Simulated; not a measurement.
# SnZr2Sb3, r2SCAN: a self-consistent calculation at fixed positions

Program: an electronic-structure code (development build), plane waves with its own PAW datasets. The cell is a known structure type with other elements put in, at an estimated volume, with no exact symmetry. It was generated, and needn't be a real material.

## Input

Lengths are in Å, energies in eV and positions fractional. Keys for the starting density, mixing and convergence are left out.

```yaml
crystal:
  lattice:
    - [4.10989484, -0.05178785, 0.13448166]
    - [-0.05178785, 4.06790751, -0.15287937]
    - [0.29682271, -0.33742984, 8.69376402]
  atoms:
    - { symbol: Sn, position: [0.005912, 0.020285, 0.006363] }
    - { symbol: Zr, position: [0.009716, 0.498298, 0.726839] }
    - { symbol: Zr, position: [0.51728, 0.018025, 0.263606] }
    - { symbol: Sb, position: [0.487782, 0.500306, 0.992712] }
    - { symbol: Sb, position: [0.957801, 0.521052, 0.394242] }
    - { symbol: Sb, position: [0.484475, 0.997652, 0.613996] }
kpoints:
  mp_grid: { grid: [5, 5, 2], shift: [0.5, 0.5, 0.0] }
magnetization:
  spin_polarized: false
scf:
  occupations: { method: fermi_dirac }
  lower_state_search: "off"
hamiltonian:
  pseudopotentials: { kind: paw }
  xc: r2scan
basis:
  ecutwfc: 500
```

## Result

- Free energy: -33929.1063 eV per cell, -5654.8510 eV per atom (its zero depends on the PAW datasets)
- Energy extrapolated to zero smearing: -33929.0758 eV per cell
- Valence electrons: 83
- k-points at the start of the run: 26
- Spin: not polarised

Electrons near each atom are the smooth valence density's integral over a sphere (radii in Å: Sn 1.40, Zr 1.40, Sb 1.40). The spheres may overlap, only waves up to 11 Å⁻¹ are summed, and the values aren't ionic charges.

| Atom | Electrons |
|---|---|
| Sn 1 | 12.45 |
| Zr 2 | 9.95 |
| Zr 3 | 9.94 |
| Sb 4 | 13.29 |
| Sb 5 | 13.20 |
| Sb 6 | 13.21 |

Long-wave Fourier components of the smooth valence density, as its integral over the cell times exp(-iG·r), in electrons:

| h k l | d, Å | Re | Im |
|---|---|---|---|
| 0 0 1 | 8.661 | 2.82 | 0.59 |
| 0 0 2 | 4.331 | 9.98 | -0.99 |
| 1 0 0 | 4.102 | -1.06 | 1.01 |
| 0 1 0 | 4.058 | -0.82 | -0.61 |
| 1 0 1 | 3.805 | 2.38 | -1.91 |
| 0 1 -1 | 3.786 | -0.08 | -0.14 |
| 1 0 -1 | 3.617 | -4.84 | -2.90 |
| 0 1 1 | 3.573 | -0.18 | -4.11 |
| 1 0 2 | 3.080 | -3.13 | 12.4 |
| 0 1 -2 | 3.079 | -0.82 | 16.5 |
| 1 -1 0 | 2.917 | -11.4 | -2.26 |
| 0 0 3 | 2.887 | 28.2 | -0.08 |
| 1 0 -2 | 2.885 | 3.44 | -13.4 |
| 0 1 2 | 2.856 | -2.71 | -15.6 |

This state isn't known to be the ground state.
